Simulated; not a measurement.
# F2S2Ce2MnAg, r2SCAN +U: a self-consistent calculation at fixed positions

Program: an electronic-structure code (development build), plane waves with its own PAW datasets. The cell is a stack of two films. It was generated, and needn't be a real material.

## Input

Lengths are in Å, energies in eV and positions fractional. Keys for the starting density, mixing and convergence are left out.

```yaml
crystal:
  lattice:
    - [4.400931, -0.01147, 0.01816]
    - [-0.009108, 3.501394, -0.038615]
    - [0.042565, -0.113986, 10.245085]
  atoms:
    - { symbol: F, position: [0.562224, 0.4795, 0.335555] }
    - { symbol: F, position: [0.099779, 0.990192, 0.339206] }
    - { symbol: S, position: [0.062323, 0.493898, 0.109105] }
    - { symbol: S, position: [0.573443, 0.001186, 0.589698] }
    - { symbol: Ce, position: [0.10885, 0.457221, 0.502961], spin: 1.0 }
    - { symbol: Ce, position: [0.581181, 0.973166, 0.168534], spin: 1.0 }
    - { symbol: Mn, position: [0.546557, 0.917017, 0.846627], spin: 4.5 }
    - { symbol: Ag, position: [0.048827, 0.405293, 0.837883] }
kpoints:
  mp_grid: { grid: [4, 5, 2], shift: [0.0, 0.5, 0.5] }
magnetization:
  spin_polarized: true
scf:
  occupations: { method: fermi_dirac, width: 0.015 }
hamiltonian:
  pseudopotentials: { kind: paw }
  xc: r2scan
  hubbard:
    projectors: atomic
    sites:
      - { species: Ce, l: f, u_eff: 3.1 }
      - { species: Mn, l: d, u_eff: 2.76 }
basis:
  ecutwfc: 500
```

## Result

- Free energy: -28127.7276 eV per cell, -3515.9660 eV per atom (its zero depends on the PAW datasets)
- Energy extrapolated to zero smearing: -28127.7275 eV per cell
- Valence electrons: 84
- k-points at the start of the run: 20
- Spin: collinear
- Total spin moment of the cell: about 7.0 μB

Electrons near each atom are the smooth valence density's integral over a sphere (radii in Å: F 0.96, S 1.32, Ce 1.40, Mn 1.40, Ag 1.40). The spheres may overlap, only waves up to 11 Å⁻¹ are summed, and the values aren't ionic charges. The spin moments are the program's own, from other spheres that don't overlap.

| Atom | Electrons | Spin moment, μB |
|---|---|---|
| F 1 | 6.75 | 0.00 |
| F 2 | 6.75 | 0.00 |
| S 3 | 5.45 | 0.02 |
| S 4 | 5.43 | -0.02 |
| Ce 5 | 9.23 | 0.94 |
| Ce 6 | 9.25 | 0.96 |
| Mn 7 | 13.76 | 4.57 |
| Ag 8 | 18.06 | 0.01 |

Long-wave Fourier components of the smooth valence density, as its integral over the cell times exp(-iG·r), in electrons:

| h k l | d, Å | Re | Im |
|---|---|---|---|
| 0 0 1 | 10.243 | 4.71 | 5.89 |
| 0 0 2 | 5.122 | -10.9 | 22.1 |
| 1 0 0 | 4.401 | 1.83 | -3.27 |
| 1 0 1 | 4.056 | 0.19 | 8.03 |
| 1 0 -1 | 4.031 | -1.91 | -1.03 |
| 0 1 0 | 3.501 | -1.78 | -3.41 |
| 0 0 3 | 3.414 | -25.1 | 3.88 |
| 1 0 2 | 3.351 | 8.25 | 1.65 |
| 0 1 -1 | 3.335 | -0.52 | 3.89 |
| 1 0 -2 | 3.324 | 0.12 | -7.94 |
| 0 1 1 | 3.290 | 4.35 | -1.68 |
| 0 1 -2 | 2.920 | -6.26 | 4.12 |
| 0 1 2 | 2.861 | -1.59 | -3.91 |
| 1 -1 0 | 2.746 | -14.7 | 17.8 |

This state isn't known to be the ground state. An open f shell has many self-consistent states, and a run often ends in a higher one.
